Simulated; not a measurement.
# Rb4Se6, r2SCAN: a self-consistent calculation at fixed positions

Program: an electronic-structure code (development build), plane waves with its own PAW datasets. The cell is disordered. It was generated, and needn't be a real material. It carries a charge of +1 e.

## Input

Lengths are in Å, energies in eV and positions fractional. Keys for the starting density, mixing and convergence are left out.

```yaml
crystal:
  lattice:
    - [7.325088, -0.094529, 0.67747]
    - [0.646871, 7.044685, -1.071959]
    - [0.006292, -0.475642, 6.717449]
  atoms:
    - { symbol: Rb, position: [0.120059, 0.03583, 0.165022] }
    - { symbol: Rb, position: [0.719656, 0.453751, 0.478552] }
    - { symbol: Se, position: [0.883043, 0.365036, 0.994793] }
    - { symbol: Se, position: [0.327689, 0.598733, 0.086903] }
    - { symbol: Se, position: [0.022563, 0.664756, 0.822256] }
    - { symbol: Se, position: [0.092649, 0.667322, 0.42388] }
    - { symbol: Se, position: [0.507117, 0.258898, 0.089842] }
    - { symbol: Se, position: [0.408908, 0.802044, 0.494414] }
    - { symbol: Rb, position: [0.274716, 0.252505, 0.695875] }
    - { symbol: Rb, position: [0.770556, 0.993249, 0.671345] }
kpoints:
  mp_grid: { grid: [3, 3, 3], shift: [0.5, 0.5, 0.0] }
magnetization:
  spin_polarized: false
scf:
  occupations: { method: fermi_dirac }
  lower_state_search: "off"
hamiltonian:
  pseudopotentials: { kind: paw }
  xc: r2scan
total_charge: 1
basis:
  ecutwfc: 500
```

## Result

- Free energy: -45990.6053 eV per cell, -4599.0605 eV per atom (its zero depends on the PAW datasets)
- Energy extrapolated to zero smearing: -45990.5146 eV per cell
- Valence electrons: 131
- k-points at the start of the run: 14
- Spin: not polarised

Electrons near each atom are the smooth valence density's integral over a sphere (radii in Å: Rb 1.40, Se 1.40). The spheres may overlap, only waves up to 11 Å⁻¹ are summed, and the values aren't ionic charges.

| Atom | Electrons |
|---|---|
| Rb 1 | 7.46 |
| Rb 2 | 7.48 |
| Se 3 | 14.80 |
| Se 4 | 14.71 |
| Se 5 | 14.84 |
| Se 6 | 14.82 |
| Se 7 | 14.79 |
| Se 8 | 14.84 |
| Rb 9 | 7.49 |
| Rb 10 | 7.47 |

Long-wave Fourier components of the smooth valence density, as the integral over the cell of the density times exp(-iG·r), in electrons:

| h k l | d, Å | Re | Im |
|---|---|---|---|
| 1 0 0 | 7.297 | 7.69 | -18.5 |
| 0 1 0 | 6.955 | -25.3 | 11.3 |
| 0 0 1 | 6.531 | 9.09 | -2.89 |
| 0 1 -1 | 5.411 | -11.3 | -34.7 |
| 1 1 0 | 5.268 | 13.5 | 15.5 |
| 1 0 1 | 5.158 | -6.68 | 17.8 |
| 1 -1 0 | 4.830 | -34.2 | -11.2 |
| 1 0 -1 | 4.619 | 14.4 | -10.5 |
| 1 -1 1 | 4.398 | 1.96 | -3.31 |
| 0 1 1 | 4.300 | -17.2 | -25.7 |
| 1 1 -1 | 4.297 | 11.8 | 28.6 |
| 1 1 1 | 3.928 | 0.16 | -10.3 |
| 2 0 0 | 3.649 | 13.8 | 13.6 |
| 1 -1 -1 | 3.516 | 3.86 | -4.30 |

This state isn't known to be the ground state.
